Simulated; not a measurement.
# PdCoO2, PBE: a self-consistent calculation at fixed positions

Program: an electronic-structure code (development build), plane waves with its own PAW datasets. The cell is strained, with displaced atoms. It was generated, and needn't be a real material.

## Input

Lengths are in Å, energies in eV and positions fractional. Keys for the starting density, mixing and convergence are left out.

```yaml
crystal:
  lattice:
    - [1.437356, 2.476978, 0.009328]
    - [-1.43667, 2.476582, -0.002528]
    - [0.024609, -1.642963, 5.99905]
  atoms:
    - { symbol: Pd, position: [0.003646, 0.009604, 0.996313] }
    - { symbol: Co, position: [0.471303, 0.516615, 0.498459] }
    - { symbol: O, position: [0.113818, 0.104601, 0.32867] }
    - { symbol: O, position: [0.8682, 0.887485, 0.661378] }
kpoints:
  mp_grid: { grid: [7, 7, 3], shift: [0.0, 0.0, 0.5] }
magnetization:
  spin_polarized: false
scf:
  occupations: { method: fermi_dirac }
  lower_state_search: "off"
hamiltonian:
  pseudopotentials: { kind: paw }
  xc: pbe
basis:
  ecutwfc: 420
```

## Result

- Free energy: -13232.2216 eV per cell, -3308.0554 eV per atom (its zero depends on the PAW datasets)
- Energy extrapolated to zero smearing: -13232.1943 eV per cell
- Valence electrons: 47
- k-points at the start of the run: 74
- Spin: not polarised

Electrons near each atom are the smooth valence density's integral over a sphere (radii in Å: Pd 1.40, Co 1.39, O 0.95). The spheres may overlap, only waves up to 11 Å⁻¹ are summed, and the values aren't ionic charges.

| Atom | Electrons |
|---|---|
| Pd 1 | 17.38 |
| Co 2 | 17.69 |
| O 3 | 5.69 |
| O 4 | 5.70 |

Long-wave Fourier components of the smooth valence density, as its integral over the cell times exp(-iG·r), in electrons:

| h k l | d, Å | Re | Im |
|---|---|---|---|
| 0 0 1 | 6.001 | -5.13 | 0.04 |
| 0 0 2 | 3.001 | 19.8 | 0.51 |
| 1 0 0 | 2.466 | 4.01 | -1.92 |
| 0 1 0 | 2.460 | 4.32 | 0.73 |
| 1 1 -1 | 2.453 | 4.39 | -1.45 |
| 0 1 -1 | 2.400 | 21.4 | -2.03 |
| 1 0 -1 | 2.391 | 21.9 | 1.48 |
| 1 1 0 | 2.390 | 21.0 | 0.13 |
| 1 0 1 | 2.184 | 12.1 | 1.39 |
| 0 1 1 | 2.171 | 12.3 | -1.63 |
| 1 1 -2 | 2.167 | 12.3 | -0.60 |
| 0 1 -2 | 2.051 | -7.78 | 0.60 |
| 1 1 1 | 2.043 | -7.64 | -1.92 |
| 1 0 -2 | 2.038 | -7.86 | -2.06 |

This state isn't known to be the ground state.
